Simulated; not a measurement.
# Y3Ag3Mg3, PBEsol: a self-consistent calculation at fixed positions

Program: an electronic-structure code (development build), plane waves with its own PAW datasets. The cell is a known structure type with other elements put in, at an estimated volume, with no exact symmetry. It was generated, and needn't be a real material.

## Input

Lengths are in Å, energies in eV and positions fractional. Keys for the starting density, mixing and convergence are left out.

```yaml
crystal:
  lattice:
    - [3.88985062, 6.61359531, 0.01594188]
    - [-3.62249178, 6.45923506, -0.04471069]
    - [0.03276103, -0.00897175, 4.30598199]
  atoms:
    - { symbol: "Y", position: [0.56053, 0.44889, 0.510928] }
    - { symbol: "Y", position: [0.367534, 0.030568, 0.492544] }
    - { symbol: "Y", position: [0.017467, 0.552033, 0.4806] }
    - { symbol: Ag, position: [0.32906, 0.312326, 0.986615] }
    - { symbol: Ag, position: [0.654891, 0.700961, 0.008836] }
    - { symbol: Ag, position: [0.020133, 0.988809, 0.551057] }
    - { symbol: Mg, position: [0.247328, 0.697518, 0.013288] }
    - { symbol: Mg, position: [0.726299, 0.011141, 0.972555] }
    - { symbol: Mg, position: [0.974592, 0.252068, 0.037367] }
kpoints:
  mp_grid: { grid: [3, 3, 4], shift: [0.0, 0.5, 0.0] }
magnetization:
  spin_polarized: false
scf:
  occupations: { method: fermi_dirac, width: 0.011 }
  lower_state_search: "off"
hamiltonian:
  pseudopotentials: { kind: paw }
  xc: pbesol
basis:
  ecutwfc: 420
```

## Result

- Free energy: -39689.8262 eV per cell, -4409.9807 eV per atom (its zero depends on the PAW datasets)
- Energy extrapolated to zero smearing: -39689.8241 eV per cell
- Valence electrons: 120
- k-points at the start of the run: 19
- Spin: not polarised

Electrons near each atom are the smooth valence density's integral over a sphere (radii in Å: Y 1.40, Ag 1.40, Mg 1.40). The spheres may overlap, only waves up to 11 Å⁻¹ are summed, and the values aren't ionic charges.

| Atom | Electrons |
|---|---|
| Y 1 | 8.77 |
| Y 2 | 8.86 |
| Y 3 | 8.81 |
| Ag 4 | 18.27 |
| Ag 5 | 18.13 |
| Ag 6 | 18.13 |
| Mg 7 | 9.06 |
| Mg 8 | 8.97 |
| Mg 9 | 9.01 |

Long-wave Fourier components of the smooth valence density, as its integral over the cell times exp(-iG·r), in electrons:

| h k l | d, Å | Re | Im |
|---|---|---|---|
| 1 0 0 | 6.627 | 1.42 | -6.15 |
| 1 1 0 | 6.532 | -1.63 | -0.13 |
| 0 1 0 | 6.396 | 3.12 | -1.09 |
| 0 0 1 | 4.306 | 18.5 | 3.40 |
| 2 1 0 | 3.836 | 30.0 | -4.76 |
| 1 -1 0 | 3.753 | 27.3 | 6.38 |
| 1 2 0 | 3.701 | 21.6 | 3.18 |
| 1 0 1 | 3.630 | -17.8 | 6.44 |
| 1 1 -1 | 3.603 | -15.0 | 0.18 |
| 0 1 -1 | 3.598 | -13.2 | -5.91 |
| 1 0 -1 | 3.592 | -18.0 | 3.63 |
| 1 1 1 | 3.587 | -22.9 | 9.38 |
| 0 1 1 | 3.546 | -11.6 | 5.71 |
| 2 0 0 | 3.314 | 2.52 | -4.21 |

This state isn't known to be the ground state.
